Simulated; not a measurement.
# Pt4Lu2, a composed functional: a self-consistent calculation at fixed positions

Program: an electronic-structure code (development build), plane waves with its own PAW datasets. The cell is a known structure type with other elements put in, then strained and with its atoms displaced. It was generated, and needn't be a real material.

## Input

Lengths are in Å, energies in eV and positions fractional. Keys for the starting density, mixing and convergence are left out.

```yaml
crystal:
  lattice:
    - [0.059977, 3.504306, 3.93235]
    - [3.928356, 0.002646, 3.989681]
    - [3.806427, 3.439708, 0.124575]
  atoms:
    - { symbol: Pt, position: [0.67245, 0.599947, 0.618983] }
    - { symbol: Pt, position: [0.228289, 0.571033, 0.624909] }
    - { symbol: Pt, position: [0.629025, 0.630013, 0.160632] }
    - { symbol: Pt, position: [0.621124, 0.039761, 0.656313] }
    - { symbol: Lu, position: [0.007625, 0.027004, 0.965296] }
    - { symbol: Lu, position: [0.297579, 0.216031, 0.281966] }
kpoints:
  mp_grid: { grid: [3, 3, 3], shift: [0, 0, 0] }
magnetization:
  spin_polarized: false
scf:
  occupations: { method: fermi_dirac, width: 0.043 }
hamiltonian:
  pseudopotentials: { kind: paw }
  xc:
    exchange: hjs_pbesol
    correlation: pbesol
    exx: { coeff: 0.184, omega: 0.234 }
basis:
  ecutwfc: 420
```

## Result

The hybrid ran on the mesh above. Its free energy and density were then corrected to a 4×4×4 mesh, by adding the change that a PBEsol run showed between the two meshes.

- Free energy: -78918.7058 eV per cell, -13153.1176 eV per atom (its zero depends on the PAW datasets)
- Valence electrons: 122
- k-points at the start of the run: 14
- Spin: not polarised

Electrons near each atom are the smooth valence density's integral over a sphere (radii in Å: Pt 1.40, Lu 1.40). The spheres may overlap, only waves up to 11 Å⁻¹ are summed, and the values aren't ionic charges.

| Atom | Electrons |
|---|---|
| Pt 1 | 17.58 |
| Pt 2 | 17.50 |
| Pt 3 | 17.62 |
| Pt 4 | 17.55 |
| Lu 5 | 22.97 |
| Lu 6 | 23.05 |

Long-wave Fourier components of the smooth valence density, as its integral over the cell times exp(-iG·r), in electrons:

| h k l | d, Å | Re | Im |
|---|---|---|---|
| 1 1 1 | 4.359 | 6.54 | 2.36 |
| 0 1 0 | 4.356 | 4.40 | -2.37 |
| 1 0 0 | 4.285 | -10.0 | -2.16 |
| 0 0 1 | 4.181 | -4.56 | 3.56 |
| 1 1 0 | 3.895 | -6.04 | -5.03 |
| 0 1 1 | 3.834 | 5.82 | 0.53 |
| 1 0 1 | 3.470 | 7.22 | 9.82 |
| 1 2 1 | 2.799 | 35.9 | -15.4 |
| 1 0 -1 | 2.670 | 32.4 | -2.89 |
| 2 1 1 | 2.615 | 32.3 | 2.74 |
| 1 -1 0 | 2.595 | 33.4 | 2.50 |
| 0 1 -1 | 2.567 | 30.4 | -3.35 |
| 1 1 2 | 2.550 | 29.2 | -0.06 |
| 2 2 1 | 2.358 | 19.1 | -23.3 |

This state isn't known to be the ground state.
